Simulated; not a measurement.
# O4Bi2IGd, PBE: a self-consistent calculation at fixed positions

Program: an electronic-structure code (development build), plane waves with its own PAW datasets. The cell is a known structure type with other elements put in, then strained and with its atoms displaced. It was generated, and needn't be a real material.

## Input

Lengths are in Å, energies in eV and positions fractional. Keys for the starting density, mixing and convergence are left out.

```yaml
crystal:
  lattice:
    - [3.904447, 0.02314, -0.008514]
    - [0.02314, 3.859895, -0.013463]
    - [-0.020912, -0.033069, 10.024983]
  atoms:
    - { symbol: O, position: [0.038442, 0.560846, 0.135711] }
    - { symbol: O, position: [0.521157, 0.978295, 0.154851] }
    - { symbol: O, position: [0.029728, 0.489311, 0.835541] }
    - { symbol: O, position: [0.504023, 0.020348, 0.85562] }
    - { symbol: Bi, position: [0.545894, 0.549285, 0.251665] }
    - { symbol: Bi, position: [0.501575, 0.532257, 0.74346] }
    - { symbol: I, position: [0.051182, 0.000901, 0.488901] }
    - { symbol: Gd, position: [0.995353, 0.024524, 0.99591] }
kpoints:
  mp_grid: { grid: [5, 5, 2], shift: [0.0, 0.5, 0.0] }
magnetization:
  spin_polarized: false
scf:
  occupations: { method: fermi_dirac }
  lower_state_search: "off"
hamiltonian:
  pseudopotentials: { kind: paw }
  xc: pbe
basis:
  ecutwfc: 420
```

## Result

- Free energy: -43904.3578 eV per cell, -5488.0447 eV per atom (its zero depends on the PAW datasets)
- Energy extrapolated to zero smearing: -43903.9924 eV per cell
- Valence electrons: 89
- k-points at the start of the run: 26
- Spin: not polarised

Electrons near each atom are the smooth valence density's integral over a sphere (radii in Å: O 0.95, Bi 1.40, I 1.40, Gd 1.40). The spheres may overlap, only waves up to 11 Å⁻¹ are summed, and the values aren't ionic charges.

| Atom | Electrons |
|---|---|
| O 1 | 5.67 |
| O 2 | 5.76 |
| O 3 | 5.71 |
| O 4 | 5.69 |
| Bi 5 | 12.94 |
| Bi 6 | 12.82 |
| I 7 | 15.11 |
| Gd 8 | 15.81 |

Long-wave Fourier components of the smooth valence density, as its integral over the cell times exp(-iG·r), in electrons:

| h k l | d, Å | Re | Im |
|---|---|---|---|
| 0 0 1 | 10.025 | 13.8 | -0.32 |
| 0 0 2 | 5.012 | -1.41 | 1.57 |
| 1 0 0 | 3.904 | 4.95 | -1.99 |
| 0 1 0 | 3.860 | 6.15 | 4.49 |
| 1 0 -1 | 3.643 | -1.16 | 3.26 |
| 1 0 1 | 3.633 | 4.08 | 3.10 |
| 0 1 -1 | 3.610 | -2.59 | 0.88 |
| 0 1 1 | 3.594 | 4.82 | -2.57 |
| 0 0 3 | 3.342 | -16.0 | -2.92 |
| 1 0 -2 | 3.086 | 35.8 | -6.80 |
| 1 0 2 | 3.074 | 36.7 | -3.27 |
| 0 1 -2 | 3.068 | 33.0 | -8.68 |
| 0 1 2 | 3.048 | 39.4 | -2.99 |
| 1 1 0 | 2.761 | 15.2 | -6.10 |

This state isn't known to be the ground state.
